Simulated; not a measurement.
# Sn2Sb2O4Cl2, r2SCAN: a self-consistent calculation at fixed positions

Program: an electronic-structure code (development build), plane waves with its own PAW datasets. The cell is a known structure type with other elements put in, then strained and with its atoms displaced. It was generated, and needn't be a real material.

## Input

Lengths are in Å, energies in eV and positions fractional. Keys for the starting density, mixing and convergence are left out.

```yaml
crystal:
  lattice:
    - [5.453159, 0.007061, -0.004082]
    - [2.718864, -5.957948, 0.002746]
    - [0.003969, 0.004259, -5.280491]
  atoms:
    - { symbol: Sn, position: [0.376704, 0.252102, 0.748605] }
    - { symbol: Sn, position: [0.618415, 0.771068, 0.233353] }
    - { symbol: Sb, position: [0.054089, 0.85955, 0.729249] }
    - { symbol: Sb, position: [0.919984, 0.156313, 0.225952] }
    - { symbol: O, position: [0.20194, 0.024705, 0.01235] }
    - { symbol: O, position: [0.776186, 0.005688, 0.521032] }
    - { symbol: O, position: [0.790347, 0.988195, 0.002315] }
    - { symbol: O, position: [0.21058, 0.011927, 0.510685] }
    - { symbol: Cl, position: [0.736475, 0.514812, 0.749122] }
    - { symbol: Cl, position: [0.231514, 0.487326, 0.284007] }
kpoints:
  mp_grid: { grid: [4, 3, 4], shift: [0.5, 0.5, 0.5] }
magnetization:
  spin_polarized: false
scf:
  occupations: { method: cold, width: 0.0896 }
  lower_state_search: "off"
hamiltonian:
  pseudopotentials: { kind: paw }
  xc: r2scan
basis:
  ecutwfc: 500
```

## Result

- Free energy: -29517.4744 eV per cell, -2951.7474 eV per atom (its zero depends on the PAW datasets)
- Energy extrapolated to zero smearing: -29517.4744 eV per cell
- Valence electrons: 96
- k-points at the start of the run: 24
- Spin: not polarised

Electrons near each atom are the smooth valence density's integral over a sphere (radii in Å: Sn 1.40, Sb 1.40, O 0.95, Cl 1.28). The spheres may overlap, only waves up to 11 Å⁻¹ are summed, and the values aren't ionic charges.

| Atom | Electrons |
|---|---|
| Sn 1 | 11.94 |
| Sn 2 | 11.93 |
| Sb 3 | 13.97 |
| Sb 4 | 13.81 |
| O 5 | 5.89 |
| O 6 | 5.90 |
| O 7 | 5.89 |
| O 8 | 5.81 |
| Cl 9 | 6.23 |
| Cl 10 | 6.23 |

Long-wave Fourier components of the smooth valence density, as its integral over the cell times exp(-iG·r), in electrons:

| h k l | d, Å | Re | Im |
|---|---|---|---|
| 0 1 0 | 5.962 | 26.7 | -1.84 |
| 0 0 1 | 5.280 | 0.12 | 0.85 |
| 1 0 0 | 4.964 | 11.0 | 1.63 |
| 1 1 0 | 4.954 | 7.33 | 1.36 |
| 0 1 -1 | 3.956 | -0.52 | -0.96 |
| 0 1 1 | 3.950 | 2.79 | -1.17 |
| 1 0 1 | 3.620 | 11.8 | 2.80 |
| 1 1 1 | 3.614 | -15.0 | -1.52 |
| 1 0 -1 | 3.613 | -11.8 | 2.68 |
| 1 1 -1 | 3.612 | 14.0 | -4.15 |
| 1 -1 0 | 3.216 | 20.8 | 1.92 |
| 1 2 0 | 3.208 | 16.3 | -1.48 |
| 0 2 0 | 2.981 | 3.48 | 1.04 |
| 1 -1 1 | 2.749 | 34.1 | 5.99 |

This state isn't known to be the ground state.
